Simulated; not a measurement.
# O4Ag4Rb4, a composed functional: a self-consistent calculation at fixed positions

Program: an electronic-structure code (development build), plane waves with its own PAW datasets. The cell matches entry 1509489 of the Crystallography Open Database, at 1.008 times its volume per atom.

## Input

Lengths are in Å, energies in eV and positions fractional. Keys for the starting density, mixing and convergence are left out.

```yaml
crystal:
  lattice:
    - [-5.05682887, 5.05682887, 2.90394139]
    - [5.05682887, -5.05682887, 2.90394139]
    - [5.05682887, 5.05682887, -2.90394139]
  atoms:
    - { symbol: O, position: [0.242, 0.0256, 0.7836] }
    - { symbol: O, position: [0.9744, 0.758, 0.2164] }
    - { symbol: O, position: [0.242, 0.4584, 0.2164] }
    - { symbol: O, position: [0.5416, 0.758, 0.7836] }
    - { symbol: Ag, position: [0.1048, 0.6048, 0.2096] }
    - { symbol: Ag, position: [0.3952, 0.6048, 0.5] }
    - { symbol: Ag, position: [0.3952, 0.8952, 0.7904] }
    - { symbol: Ag, position: [0.1048, 0.8952, 0.5] }
    - { symbol: Rb, position: [0.7554, 0.9405, 0.1851] }
    - { symbol: Rb, position: [0.0595, 0.2446, 0.8149] }
    - { symbol: Rb, position: [0.7554, 0.5703, 0.8149] }
    - { symbol: Rb, position: [0.4297, 0.2446, 0.1851] }
kpoints:
  mp_grid: { grid: [4, 4, 3], shift: [0.5, 0.5, 0.5] }
magnetization:
  spin_polarized: false
scf:
  occupations: { method: fermi_dirac }
  lower_state_search: "off"
hamiltonian:
  pseudopotentials: { kind: paw }
  xc: { exchange: { rpbe: 0.27, b88: 0.73 }, correlation: pbesol }
basis:
  ecutwfc: 420
```

## Result

- Free energy: -45881.7981 eV per cell, -3823.4832 eV per atom (its zero depends on the PAW datasets)
- Energy extrapolated to zero smearing: -45881.7980 eV per cell
- Valence electrons: 136
- k-points at the start of the run: 16
- Spin: not polarised

Electrons near each atom are the smooth valence density's integral over a sphere (radii in Å: O 0.95, Ag 1.40, Rb 1.40). The spheres may overlap, only waves up to 11 Å⁻¹ are summed, and the values aren't ionic charges.

| Atom | Electrons |
|---|---|
| O 1 | 5.61 |
| O 2 | 5.61 |
| O 3 | 5.61 |
| O 4 | 5.61 |
| Ag 5 | 18.25 |
| Ag 6 | 18.25 |
| Ag 7 | 18.25 |
| Ag 8 | 18.25 |
| Rb 9 | 7.49 |
| Rb 10 | 7.49 |
| Rb 11 | 7.49 |
| Rb 12 | 7.49 |

Long-wave Fourier components of the smooth valence density, as the integral over the cell of the density times exp(-iG·r), in electrons:

| h k l | d, Å | Re | Im |
|---|---|---|---|
| 0 0 1 | 7.151 | -9.22 | 0.00 |
| 1 -1 0 | 7.151 | -9.22 | 0.00 |
| 1 -1 1 | 5.057 | -11.3 | 0.00 |
| 1 -1 -1 | 5.057 | -11.3 | 0.00 |
| 0 1 0 | 5.037 | 1.29 | 40.7 |
| 0 1 -1 | 5.037 | 1.29 | -40.7 |
| 1 0 0 | 5.037 | 1.29 | -40.7 |
| 1 0 -1 | 5.037 | 1.29 | 40.7 |
| 0 0 2 | 3.576 | -28.6 | 0.00 |
| 2 -2 0 | 3.576 | -28.6 | 0.00 |
| 0 1 1 | 3.568 | -0.45 | 8.80 |
| 0 1 -2 | 3.568 | -0.45 | -8.80 |
| 1 0 1 | 3.568 | -0.45 | -8.80 |
| 1 0 -2 | 3.568 | -0.45 | 8.80 |

This state isn't known to be the ground state.
